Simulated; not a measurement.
# Ta2Rb4S8Cu2, PBE: a self-consistent calculation at fixed positions

Program: an electronic-structure code (development build), plane waves with its own PAW datasets. The cell is a slab in vacuum. It was generated, and needn't be a real material.

## Input

Lengths are in Å, energies in eV and positions fractional. Keys for the starting density, mixing and convergence are left out.

```yaml
crystal:
  lattice:
    - [7.51295, 0.0, 0.0]
    - [-3.195416, 14.346543, 0.0]
    - [0.0, 0.0, 21.09936805]
  atoms:
    - { symbol: Ta, position: [0.175671, 0.819716, 0.47725167] }
    - { symbol: Ta, position: [0.615063, 0.363702, 0.52711955] }
    - { symbol: Rb, position: [0.094221, 0.262063, 0.56772044] }
    - { symbol: Rb, position: [0.071518, 0.564049, 0.58187959] }
    - { symbol: Rb, position: [0.71748, 0.92616, 0.43602334] }
    - { symbol: Rb, position: [0.727607, 0.622889, 0.41812041] }
    - { symbol: S, position: [0.364371, 0.713163, 0.48196036] }
    - { symbol: S, position: [0.918244, 0.763578, 0.53864373] }
    - { symbol: S, position: [0.867197, 0.017194, 0.57735367] }
    - { symbol: S, position: [0.337322, 0.961666, 0.51086509] }
    - { symbol: S, position: [0.4262, 0.474412, 0.51613142] }
    - { symbol: S, position: [0.880321, 0.422156, 0.46793792] }
    - { symbol: S, position: [0.918467, 0.163223, 0.42322125] }
    - { symbol: S, position: [0.47466, 0.225104, 0.49212965] }
    - { symbol: Cu, position: [0.07699, 0.912045, 0.57444959] }
    - { symbol: Cu, position: [0.73351, 0.27344, 0.42809039] }
kpoints:
  mp_grid: { grid: [3, 2, 1], shift: [0.0, 0.0, 0.0] }
magnetization:
  spin_polarized: false
scf:
  occupations: { method: fermi_dirac }
hamiltonian:
  pseudopotentials: { kind: paw }
  xc: pbe
basis:
  ecutwfc: 420
```

## Result

- Free energy: -53406.1066 eV per cell, -3337.8817 eV per atom (its zero depends on the PAW datasets)
- Energy extrapolated to zero smearing: -53405.8290 eV per cell
- Valence electrons: 148
- k-points at the start of the run: 4
- Spin: not polarised

Electrons near each atom are the smooth valence density's integral over a sphere (radii in Å: Ta 1.40, Rb 1.40, S 1.32, Cu 1.40). The spheres may overlap, only waves up to 11 Å⁻¹ are summed, and the values aren't ionic charges.

| Atom | Electrons |
|---|---|
| Ta 1 | 11.27 |
| Ta 2 | 11.27 |
| Rb 3 | 7.43 |
| Rb 4 | 7.44 |
| Rb 5 | 7.43 |
| Rb 6 | 7.43 |
| S 7 | 5.28 |
| S 8 | 5.36 |
| S 9 | 5.03 |
| S 10 | 5.33 |
| S 11 | 5.24 |
| S 12 | 5.34 |
| S 13 | 5.05 |
| S 14 | 5.41 |
| Cu 15 | 18.43 |
| Cu 16 | 18.45 |

Long-wave Fourier components of the smooth valence density, as its integral over the cell times exp(-iG·r), in electrons:

| h k l | d, Å | Re | Im |
|---|---|---|---|
| 0 0 1 | 21.099 | -136 | 1.10 |
| 0 1 0 | 14.347 | 7.34 | -4.61 |
| 0 1 1 | 11.864 | -13.2 | 8.67 |
| 0 1 -1 | 11.864 | 0.81 | -0.77 |
| 0 0 2 | 10.550 | 105 | -1.78 |
| 0 1 2 | 8.499 | 15.1 | -10.2 |
| 0 1 -2 | 8.499 | -9.07 | 5.96 |
| 1 0 0 | 7.333 | 21.6 | 15.3 |
| 1 -1 0 | 7.194 | -11.7 | -29.2 |
| 0 2 0 | 7.173 | -14.9 | 34.6 |
| 0 0 3 | 7.033 | -62.2 | 1.79 |
| 1 0 1 | 6.927 | 0.10 | -0.33 |
| 1 0 -1 | 6.927 | -35.5 | -25.0 |
| 1 -1 1 | 6.809 | 16.3 | 39.0 |

This state isn't known to be the ground state.
